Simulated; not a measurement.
# In4As4Ca2, r2SCAN: a self-consistent calculation at fixed positions

Program: an electronic-structure code (development build), plane waves with its own PAW datasets. The cell is a slab in vacuum. It was generated, and needn't be a real material.

## Input

Lengths are in Å, energies in eV and positions fractional. Keys for the starting density, mixing and convergence are left out.

```yaml
crystal:
  lattice:
    - [4.182857, 0.0, 0.0]
    - [1.27465, -17.939176, 0.0]
    - [0.0, 0.0, 19.73907309]
  atoms:
    - { symbol: In, position: [0.921844, 0.140559, 0.56938201] }
    - { symbol: In, position: [0.636503, 0.674069, 0.43568848] }
    - { symbol: In, position: [0.325952, 0.321746, 0.43061799] }
    - { symbol: In, position: [0.566986, 0.819523, 0.45059832] }
    - { symbol: As, position: [0.186274, 0.591856, 0.47826069] }
    - { symbol: As, position: [0.441492, 0.084304, 0.50875208] }
    - { symbol: As, position: [0.047338, 0.873059, 0.52244918] }
    - { symbol: As, position: [0.318767, 0.358936, 0.55341155] }
    - { symbol: Ca, position: [0.950963, 0.991166, 0.43160857] }
    - { symbol: Ca, position: [0.729673, 0.484512, 0.52249936] }
kpoints:
  mp_grid: { grid: [4, 1, 1], shift: [0.5, 0.0, 0.0] }
magnetization:
  spin_polarized: false
scf:
  occupations: { method: fermi_dirac }
  lower_state_search: "off"
hamiltonian:
  pseudopotentials: { kind: paw }
  xc: r2scan
efield:
  axis: 3
  dipole_correction: true
basis:
  ecutwfc: 500
```

## Result

- Free energy: -45547.1248 eV per cell, -4554.7125 eV per atom (its zero depends on the PAW datasets)
- Energy extrapolated to zero smearing: -45546.9689 eV per cell
- Valence electrons: 132
- k-points at the start of the run: 2
- Spin: not polarised

Electrons near each atom are the smooth valence density's integral over a sphere (radii in Å: In 1.40, As 1.40, Ca 1.40). The spheres may overlap, only waves up to 11 Å⁻¹ are summed, and the values aren't ionic charges.

| Atom | Electrons |
|---|---|
| In 1 | 11.36 |
| In 2 | 11.43 |
| In 3 | 11.34 |
| In 4 | 11.46 |
| As 5 | 14.04 |
| As 6 | 14.03 |
| As 7 | 13.91 |
| As 8 | 13.90 |
| Ca 9 | 8.37 |
| Ca 10 | 8.32 |

Long-wave Fourier components of the smooth valence density, as the integral over the cell of the density times exp(-iG·r), in electrons:

| h k l | d, Å | Re | Im |
|---|---|---|---|
| 0 0 1 | 19.739 | -124 | -5.74 |
| 0 1 0 | 17.939 | 3.36 | 0.84 |
| 0 1 1 | 13.276 | 8.13 | 0.14 |
| 0 1 -1 | 13.276 | -14.4 | -3.78 |
| 0 0 2 | 9.870 | 102 | 9.55 |
| 0 2 0 | 8.970 | 2.67 | 2.58 |
| 0 1 2 | 8.647 | -17.8 | 0.87 |
| 0 1 -2 | 8.647 | 22.9 | 7.80 |
| 0 2 1 | 8.166 | -3.57 | 1.23 |
| 0 2 -1 | 8.166 | -4.01 | -5.61 |
| 0 2 2 | 6.638 | 7.23 | -5.08 |
| 0 2 -2 | 6.638 | 6.27 | 7.24 |
| 0 0 3 | 6.580 | -72.8 | -10.3 |
| 0 1 3 | 6.177 | 24.0 | -3.12 |

This state isn't known to be the ground state.
